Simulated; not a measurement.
# N8Be4Si4, PBE: a self-consistent calculation at fixed positions

Program: an electronic-structure code (development build), plane waves with its own PAW datasets. The cell is strained, with displaced atoms. It was generated, and needn't be a real material.

## Input

Lengths are in Å, energies in eV and positions fractional. Keys for the starting density, mixing and convergence are left out.

```yaml
crystal:
  lattice:
    - [4.974535, -0.034844, 0.043173]
    - [-0.040235, 5.696235, 0.019264]
    - [0.040545, 0.015667, 4.760008]
  atoms:
    - { symbol: "N", position: [0.100467, 0.144881, 0.349709] }
    - { symbol: "N", position: [0.95505, 0.835108, 0.882645] }
    - { symbol: "N", position: [0.440816, 0.611156, 0.838787] }
    - { symbol: "N", position: [0.530547, 0.364133, 0.367081] }
    - { symbol: Be, position: [0.104383, 0.615938, 0.993269] }
    - { symbol: Be, position: [0.948883, 0.393292, 0.463673] }
    - { symbol: Be, position: [0.415409, 0.125262, 0.470626] }
    - { symbol: Be, position: [0.592763, 0.859417, 0.002934] }
    - { symbol: "N", position: [0.085367, 0.629644, 0.328909] }
    - { symbol: "N", position: [0.914067, 0.368316, 0.900384] }
    - { symbol: "N", position: [0.447711, 0.094765, 0.87927] }
    - { symbol: "N", position: [0.513881, 0.888614, 0.408768] }
    - { symbol: Si, position: [0.046621, 0.160845, 0.992198] }
    - { symbol: Si, position: [0.921227, 0.855965, 0.50612] }
    - { symbol: Si, position: [0.430023, 0.628256, 0.507118] }
    - { symbol: Si, position: [0.592137, 0.338939, 0.979953] }
kpoints:
  mp_grid: { grid: [4, 3, 4], shift: [0.0, 0.5, 0.0] }
magnetization:
  spin_polarized: false
scf:
  occupations: { method: fermi_dirac }
  lower_state_search: "off"
hamiltonian:
  pseudopotentials: { kind: paw }
  xc: pbe
basis:
  ecutwfc: 420
```

## Result

- Free energy: -5996.1538 eV per cell, -374.7596 eV per atom (its zero depends on the PAW datasets)
- Energy extrapolated to zero smearing: -5996.1538 eV per cell
- Valence electrons: 64
- k-points at the start of the run: 26
- Spin: not polarised

Electrons near each atom are the smooth valence density's integral over a sphere (radii in Å: N 1.02, Be 1.31, Si 1.40). The spheres may overlap, only waves up to 11 Å⁻¹ are summed, and the values aren't ionic charges.

| Atom | Electrons |
|---|---|
| N 1 | 5.20 |
| N 2 | 5.14 |
| N 3 | 5.34 |
| N 4 | 5.24 |
| Be 5 | 4.19 |
| Be 6 | 3.06 |
| Be 7 | 4.66 |
| Be 8 | 3.09 |
| N 9 | 5.30 |
| N 10 | 5.60 |
| N 11 | 5.21 |
| N 12 | 5.29 |
| Si 13 | 5.91 |
| Si 14 | 4.48 |
| Si 15 | 6.39 |
| Si 16 | 5.84 |

Long-wave Fourier components of the smooth valence density, as the integral over the cell of the density times exp(-iG·r), in electrons:

| h k l | d, Å | Re | Im |
|---|---|---|---|
| 0 1 0 | 5.696 | -0.74 | -0.19 |
| 1 0 0 | 4.974 | -1.58 | -2.86 |
| 0 0 1 | 4.759 | 1.05 | -0.69 |
| 1 -1 0 | 3.773 | -1.18 | -1.40 |
| 1 1 0 | 3.720 | 0.59 | 0.00 |
| 0 1 1 | 3.665 | -2.99 | -2.30 |
| 0 1 -1 | 3.640 | 1.44 | -2.50 |
| 1 0 1 | 3.469 | 0.67 | 0.76 |
| 1 0 -1 | 3.409 | 6.24 | 4.49 |
| 1 -1 1 | 2.969 | -2.14 | -1.36 |
| 1 1 1 | 2.956 | 1.07 | 1.15 |
| 1 -1 -1 | 2.944 | -0.79 | -1.77 |
| 1 1 -1 | 2.907 | -0.11 | -1.11 |
| 0 2 0 | 2.848 | -2.02 | -0.23 |

This state isn't known to be the ground state.
